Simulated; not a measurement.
# Ce2BiO2, r2SCAN: a self-consistent calculation at fixed positions

Program: an electronic-structure code (development build), plane waves with its own PAW datasets. The cell matches entry 2106025 of the Crystallography Open Database, at 0.974 times its volume per atom.

## Input

Lengths are in Å, energies in eV and positions fractional. Keys for the starting density, mixing and convergence are left out.

```yaml
crystal:
  lattice:
    - [0.0, 3.998636, 0.0]
    - [3.998636, 0.0, 0.0]
    - [1.999318, 1.999318, -6.807792]
  atoms:
    - { symbol: Ce, position: [0.344, 0.344, 0.312] }
    - { symbol: Ce, position: [0.656, 0.656, 0.688] }
    - { symbol: Bi, position: [0.0, 0.0, 0.0] }
    - { symbol: O, position: [0.25, 0.75, 0.5] }
    - { symbol: O, position: [0.75, 0.25, 0.5] }
kpoints:
  mp_grid: { grid: [5, 5, 3], shift: [0.5, 0.5, 0.0] }
magnetization:
  spin_polarized: false
scf:
  occupations: { method: fermi_dirac, width: 0.0775 }
  lower_state_search: standard
hamiltonian:
  pseudopotentials: { kind: paw }
  xc: r2scan
basis:
  ecutwfc: 500
```

## Result

- Free energy: -26736.3550 eV per cell, -5347.2710 eV per atom (its zero depends on the PAW datasets)
- Energy extrapolated to zero smearing: -26736.2314 eV per cell
- Valence electrons: 51
- k-points at the start of the run: 24
- Spin: not polarised

Electrons near each atom are the smooth valence density's integral over a sphere (radii in Å: Ce 1.40, Bi 1.40, O 0.95). The spheres may overlap, only waves up to 11 Å⁻¹ are summed, and the values aren't ionic charges.

| Atom | Electrons |
|---|---|
| Ce 1 | 9.28 |
| Ce 2 | 9.28 |
| Bi 3 | 12.98 |
| O 4 | 5.72 |
| O 5 | 5.72 |

Long-wave Fourier components of the smooth valence density, as its integral over the cell times exp(-iG·r), in electrons:

| h k l | d, Å | Re | Im |
|---|---|---|---|
| 0 0 1 | 6.808 | -5.66 | 0.00 |
| 0 1 0 | 3.837 | 2.92 | 0.00 |
| 0 1 1 | 3.837 | 2.92 | 0.00 |
| 1 0 0 | 3.837 | 2.92 | 0.00 |
| 1 0 1 | 3.837 | 2.92 | 0.00 |
| 0 0 2 | 3.404 | 11.0 | 0.00 |
| 0 1 2 | 3.000 | 16.8 | 0.00 |
| 0 1 -1 | 3.000 | 16.8 | 0.00 |
| 1 0 2 | 3.000 | 16.8 | 0.00 |
| 1 0 -1 | 3.000 | 16.8 | 0.00 |
| 1 1 1 | 2.828 | 6.82 | 0.00 |
| 1 -1 0 | 2.828 | 6.82 | 0.00 |
| 1 1 0 | 2.611 | 12.2 | 0.00 |
| 1 1 2 | 2.611 | 12.2 | 0.00 |

This state isn't known to be the ground state.
